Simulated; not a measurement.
# O6Mg2Ge2, HSE06: a self-consistent calculation at fixed positions

Program: an electronic-structure code (development build), plane waves with its own PAW datasets. The cell is a known structure type with other elements put in, at an estimated volume. It was generated, and needn't be a real material.

## Input

Lengths are in Å, energies in eV and positions fractional. Keys for the starting density, mixing and convergence are left out.

```yaml
crystal:
  lattice:
    - [2.419467, 4.19064, 0.0]
    - [-2.419467, 4.19064, 0.0]
    - [0.0, -2.793757, 4.723656]
  atoms:
    - { symbol: O, position: [0.5621, 0.9638, 0.7149] }
    - { symbol: O, position: [0.189, 0.5621, 0.7149] }
    - { symbol: O, position: [0.9638, 0.189, 0.7149] }
    - { symbol: O, position: [0.4379, 0.0362, 0.2851] }
    - { symbol: O, position: [0.811, 0.4379, 0.2851] }
    - { symbol: O, position: [0.0362, 0.811, 0.2851] }
    - { symbol: Mg, position: [0.36694, 0.36694, 0.10082] }
    - { symbol: Mg, position: [0.63306, 0.63306, 0.89918] }
    - { symbol: Ge, position: [0.15927, 0.15927, 0.47781] }
    - { symbol: Ge, position: [0.84073, 0.84073, 0.52219] }
kpoints:
  mp_grid: { grid: [3, 3, 2], shift: [0, 0, 0] }
magnetization:
  spin_polarized: false
scf:
  occupations: { method: fermi_dirac, width: 0.0694 }
hamiltonian:
  pseudopotentials: { kind: paw }
  xc: hse06
basis:
  ecutwfc: 420
```

## Result

The hybrid ran on the mesh above. Its free energy and density were then corrected to a 5×5×4 mesh, by adding the change that a PBE run showed between the two meshes.

- Free energy: -15848.5525 eV per cell, -1584.8552 eV per atom (its zero depends on the PAW datasets)
- Valence electrons: 84
- k-points at the start of the run: 10
- Spin: not polarised

Electrons near each atom are the smooth valence density's integral over a sphere (radii in Å: O 0.95, Mg 1.40, Ge 1.40). The spheres may overlap, only waves up to 11 Å⁻¹ are summed, and the values aren't ionic charges.

| Atom | Electrons |
|---|---|
| O 1 | 5.93 |
| O 2 | 5.93 |
| O 3 | 5.93 |
| O 4 | 5.93 |
| O 5 | 5.93 |
| O 6 | 5.93 |
| Mg 7 | 9.30 |
| Mg 8 | 9.30 |
| Ge 9 | 15.65 |
| Ge 10 | 15.65 |

Long-wave Fourier components of the smooth valence density, as its integral over the cell times exp(-iG·r), in electrons:

| h k l | d, Å | Re | Im |
|---|---|---|---|
| 0 0 1 | 4.724 | -16.5 | 0.00 |
| 0 1 0 | 4.019 | 5.56 | 0.00 |
| 1 1 -1 | 4.019 | 5.56 | 0.00 |
| 1 0 0 | 4.019 | 5.56 | 0.00 |
| 0 1 -1 | 3.607 | -14.2 | 0.00 |
| 1 1 0 | 3.607 | -14.2 | 0.00 |
| 1 0 -1 | 3.607 | -14.2 | 0.00 |
| 0 1 1 | 2.705 | -23.0 | 0.00 |
| 1 1 -2 | 2.705 | -23.0 | 0.00 |
| 1 0 1 | 2.705 | -23.0 | 0.00 |
| 1 2 -1 | 2.420 | 19.1 | 0.00 |
| 1 -1 0 | 2.420 | 19.1 | 0.00 |
| 2 1 -1 | 2.420 | 19.1 | 0.00 |
| 0 0 2 | 2.362 | -0.77 | 0.00 |

This state isn't known to be the ground state.
